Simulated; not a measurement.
# LuNaS2, a composed functional: a self-consistent calculation at fixed positions

Program: an electronic-structure code (development build), plane waves with its own PAW datasets. The cell is a known structure type with other elements put in, at an estimated volume. It was generated, and needn't be a real material.

## Input

Lengths are in Å, energies in eV and positions fractional. Keys for the starting density, mixing and convergence are left out.

```yaml
crystal:
  lattice:
    - [3.683845, 0.0, 0.0]
    - [-1.841922, 3.190309, 0.0]
    - [-1.841922, 1.063436, 6.800822]
  atoms:
    - { symbol: Lu, position: [0.5, 0.5, 0.5] }
    - { symbol: Na, position: [0.0, 0.0, 0.0] }
    - { symbol: S, position: [0.23369, 0.76631, 0.70107] }
    - { symbol: S, position: [0.76631, 0.23369, 0.29893] }
kpoints:
  mp_grid: { grid: [3, 3, 2], shift: [0, 0, 0] }
magnetization:
  spin_polarized: false
scf:
  occupations: { method: gaussian, width: 0.0378 }
hamiltonian:
  pseudopotentials: { kind: paw }
  xc: { exchange: pbe, correlation: pbe, exx: { coeff: 0.378 } }
basis:
  ecutwfc: 420
```

## Result

The hybrid ran on the mesh above. Its free energy and density were then corrected to a 6×6×3 mesh, by adding the change that a PBE run showed between the two meshes.

- Free energy: -18029.5031 eV per cell, -4507.3758 eV per atom (its zero depends on the PAW datasets)
- Valence electrons: 46
- k-points at the start of the run: 8
- Spin: not polarised

Electrons near each atom are the smooth valence density's integral over a sphere (radii in Å: Lu 1.40, Na 1.40, S 1.32). The spheres may overlap, only waves up to 11 Å⁻¹ are summed, and the values aren't ionic charges.

| Atom | Electrons |
|---|---|
| Lu 1 | 23.17 |
| Na 2 | 8.24 |
| S 3 | 5.62 |
| S 4 | 5.62 |

Long-wave Fourier components of the smooth valence density, as its integral over the cell times exp(-iG·r), in electrons:

| h k l | d, Å | Re | Im |
|---|---|---|---|
| 0 0 1 | 6.801 | -17.7 | 0.00 |
| 0 0 2 | 3.400 | 19.9 | 0.00 |
| 1 0 0 | 3.152 | -10.3 | 0.00 |
| 1 -1 -1 | 3.152 | -10.3 | 0.00 |
| 0 1 0 | 3.152 | -10.3 | 0.00 |
| 1 0 -1 | 3.045 | 18.6 | 0.00 |
| 1 -1 0 | 3.045 | 18.6 | 0.00 |
| 0 1 1 | 3.045 | 18.6 | 0.00 |
| 1 -1 -2 | 2.705 | 26.6 | 0.00 |
| 0 1 -1 | 2.705 | 26.6 | 0.00 |
| 1 0 1 | 2.705 | 26.6 | 0.00 |
| 0 1 2 | 2.513 | -7.34 | 0.00 |
| 1 0 -2 | 2.513 | -7.34 | 0.00 |
| 1 -1 1 | 2.513 | -7.34 | 0.00 |

This state isn't known to be the ground state.
